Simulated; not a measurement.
# NaCd4As3, PBE0: a self-consistent calculation at fixed positions

Program: an electronic-structure code (development build), plane waves with its own PAW datasets. The cell is strained, with displaced atoms. It was generated, and needn't be a real material.

## Input

Lengths are in Å, energies in eV and positions fractional. Keys for the starting density, mixing and convergence are left out.

```yaml
crystal:
  lattice:
    - [2.214489, 3.680718, -0.112673]
    - [-2.360925, 3.765263, -0.001834]
    - [-0.230538, -2.648614, 11.407502]
  atoms:
    - { symbol: Na, position: [0.47403, 0.505271, 0.501718] }
    - { symbol: Cd, position: [0.111992, 0.084568, 0.289771] }
    - { symbol: Cd, position: [0.895393, 0.901235, 0.711871] }
    - { symbol: Cd, position: [0.298883, 0.290986, 0.901136] }
    - { symbol: Cd, position: [0.685744, 0.712028, 0.099304] }
    - { symbol: As, position: [0.222514, 0.210001, 0.668309] }
    - { symbol: As, position: [0.763419, 0.800207, 0.347235] }
    - { symbol: As, position: [0.007425, 0.024249, 0.994228] }
kpoints:
  mp_grid: { grid: [3, 3, 1], shift: [0, 0, 0] }
magnetization:
  spin_polarized: false
scf:
  occupations: { method: fermi_dirac }
hamiltonian:
  pseudopotentials: { kind: paw }
  xc: pbe0
basis:
  ecutwfc: 420
```

## Result

The hybrid ran on the mesh above. Its free energy and density were then corrected to a 5×5×2 mesh, by adding the change that a PBE run showed between the two meshes.

- Free energy: -49090.0206 eV per cell, -6136.2526 eV per atom (its zero depends on the PAW datasets)
- Valence electrons: 134
- k-points at the start of the run: 5
- Spin: not polarised

Electrons near each atom are the smooth valence density's integral over a sphere (radii in Å: Na 1.40, Cd 1.40, As 1.40). The spheres may overlap, only waves up to 11 Å⁻¹ are summed, and the values aren't ionic charges.

| Atom | Electrons |
|---|---|
| Na 1 | 8.23 |
| Cd 2 | 18.78 |
| Cd 3 | 18.80 |
| Cd 4 | 18.75 |
| Cd 5 | 18.64 |
| As 6 | 14.18 |
| As 7 | 14.13 |
| As 8 | 14.11 |

Long-wave Fourier components of the smooth valence density, as its integral over the cell times exp(-iG·r), in electrons:

| h k l | d, Å | Re | Im |
|---|---|---|---|
| 0 0 1 | 11.355 | 12.3 | 1.37 |
| 0 0 2 | 5.678 | -10.1 | 2.22 |
| 0 1 0 | 3.949 | 29.4 | -0.56 |
| 0 1 -1 | 3.838 | -17.3 | -2.04 |
| 0 0 3 | 3.785 | 38.6 | -2.15 |
| 1 0 -1 | 3.781 | -14.7 | -3.17 |
| 1 0 0 | 3.779 | 20.5 | -2.65 |
| 1 1 -1 | 3.710 | 22.9 | -3.21 |
| 0 1 1 | 3.630 | 22.4 | -3.80 |
| 1 1 0 | 3.610 | -18.0 | -2.32 |
| 1 1 -2 | 3.449 | 21.0 | -0.41 |
| 1 0 -2 | 3.422 | -35.4 | -1.12 |
| 1 0 1 | 3.417 | 19.1 | 1.90 |
| 0 1 -2 | 3.387 | -37.8 | -2.69 |

This state isn't known to be the ground state.
